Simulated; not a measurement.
# CuZn, PBE: a self-consistent calculation at fixed positions

Program: an electronic-structure code (development build), plane waves with its own PAW datasets. The cell is strained, with displaced atoms. It was generated, and needn't be a real material.

## Input

Lengths are in Å, energies in eV and positions fractional. Keys for the starting density, mixing and convergence are left out.

```yaml
crystal:
  lattice:
    - [3.048519, 0.027178, 0.018519]
    - [0.027178, 2.916139, 0.020209]
    - [0.018519, 0.020209, 2.892276]
  atoms:
    - { symbol: Cu, position: [0.100318, 0.014305, 0.965755] }
    - { symbol: Zn, position: [0.527611, 0.503403, 0.513399] }
kpoints:
  mp_grid: { grid: [6, 6, 6], shift: [0.5, 0.5, 0.0] }
magnetization:
  spin_polarized: false
scf:
  occupations: { method: gaussian, width: 0.1323 }
  lower_state_search: "off"
hamiltonian:
  pseudopotentials: { kind: paw }
  xc: pbe
basis:
  ecutwfc: 420
```

## Result

- Free energy: -9944.2004 eV per cell, -4972.1002 eV per atom (its zero depends on the PAW datasets)
- Energy extrapolated to zero smearing: -9944.1987 eV per cell
- Valence electrons: 31
- k-points at the start of the run: 108
- Spin: not polarised

Electrons near each atom are the smooth valence density's integral over a sphere (radii in Å: Cu 1.40, Zn 1.40). The spheres may overlap, only waves up to 11 Å⁻¹ are summed, and the values aren't ionic charges.

| Atom | Electrons |
|---|---|
| Cu 1 | 18.72 |
| Zn 2 | 11.54 |

Long-wave Fourier components of the smooth valence density, as its integral over the cell times exp(-iG·r), in electrons:

| h k l | d, Å | Re | Im |
|---|---|---|---|
| 1 0 0 | 3.048 | 3.46 | -7.21 |
| 0 1 0 | 2.916 | 6.02 | -1.12 |
| 0 0 1 | 2.892 | 5.76 | 3.78 |
| 1 1 0 | 2.126 | 15.5 | -9.12 |
| 1 0 1 | 2.111 | 17.2 | -6.46 |
| 1 -1 0 | 2.088 | 16.5 | -7.02 |
| 1 0 -1 | 2.085 | 14.3 | -9.34 |
| 0 1 1 | 2.067 | 18.0 | 0.77 |
| 0 1 -1 | 2.039 | 17.4 | -3.05 |
| 1 1 1 | 1.728 | 3.38 | -3.30 |
| 1 1 -1 | 1.698 | 0.37 | -7.31 |
| 1 -1 -1 | 1.694 | 1.67 | -6.36 |
| 1 -1 1 | 1.692 | 3.96 | -1.85 |
| 2 0 0 | 1.524 | 7.30 | -10.0 |

This state isn't known to be the ground state.
